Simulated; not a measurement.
# Se2Y2, r2SCAN: a self-consistent calculation at fixed positions

Program: an electronic-structure code (development build), plane waves with its own PAW datasets. The cell is strained, with displaced atoms. It was generated, and needn't be a real material.

## Input

Lengths are in Å, energies in eV and positions fractional. Keys for the starting density, mixing and convergence are left out.

```yaml
crystal:
  lattice:
    - [-2.908521, 5.724157, 2.938874]
    - [2.903365, 0.035153, 2.863411]
    - [3.007974, 2.946533, -0.069456]
  atoms:
    - { symbol: Se, position: [0.265691, 0.743605, 0.555686] }
    - { symbol: Se, position: [0.758857, 0.21672, 0.474799] }
    - { symbol: "Y", position: [0.996756, 0.029852, 0.965036] }
    - { symbol: "Y", position: [0.513426, 0.536162, 0.999952] }
kpoints:
  mp_grid: { grid: [3, 5, 5], shift: [0.0, 0.5, 0.0] }
magnetization:
  spin_polarized: false
scf:
  occupations: { method: fermi_dirac }
  lower_state_search: "off"
hamiltonian:
  pseudopotentials: { kind: paw }
  xc: r2scan
basis:
  ecutwfc: 500
```

## Result

- Free energy: -18683.2612 eV per cell, -4670.8153 eV per atom (its zero depends on the PAW datasets)
- Energy extrapolated to zero smearing: -18683.2311 eV per cell
- Valence electrons: 54
- k-points at the start of the run: 38
- Spin: not polarised

Electrons near each atom are the smooth valence density's integral over a sphere (radii in Å: Se 1.40, Y 1.40). The spheres may overlap, only waves up to 11 Å⁻¹ are summed, and the values aren't ionic charges.

| Atom | Electrons |
|---|---|
| Se 1 | 15.23 |
| Se 2 | 15.29 |
| Y 3 | 8.86 |
| Y 4 | 8.90 |

Long-wave Fourier components of the smooth valence density, as its integral over the cell times exp(-iG·r), in electrons:

| h k l | d, Å | Re | Im |
|---|---|---|---|
| 1 0 0 | 6.726 | -0.60 | 1.02 |
| 1 0 1 | 3.554 | 6.34 | 0.92 |
| 0 1 1 | 3.547 | -7.89 | 1.38 |
| 0 1 0 | 3.483 | 2.05 | 0.51 |
| 0 0 1 | 3.467 | -11.0 | 3.58 |
| 2 0 0 | 3.363 | -11.5 | 2.87 |
| 1 1 1 | 3.360 | -10.4 | -0.44 |
| 1 -1 0 | 3.307 | -11.3 | 6.74 |
| 1 -1 -1 | 2.954 | 30.7 | -1.49 |
| 1 1 0 | 2.915 | 31.1 | -1.39 |
| 2 0 1 | 2.894 | 29.5 | -4.57 |
| 1 0 -1 | 2.759 | -4.88 | -0.62 |
| 2 1 1 | 2.655 | 7.79 | 1.13 |
| 2 -1 0 | 2.629 | -0.92 | 0.97 |

This state isn't known to be the ground state.
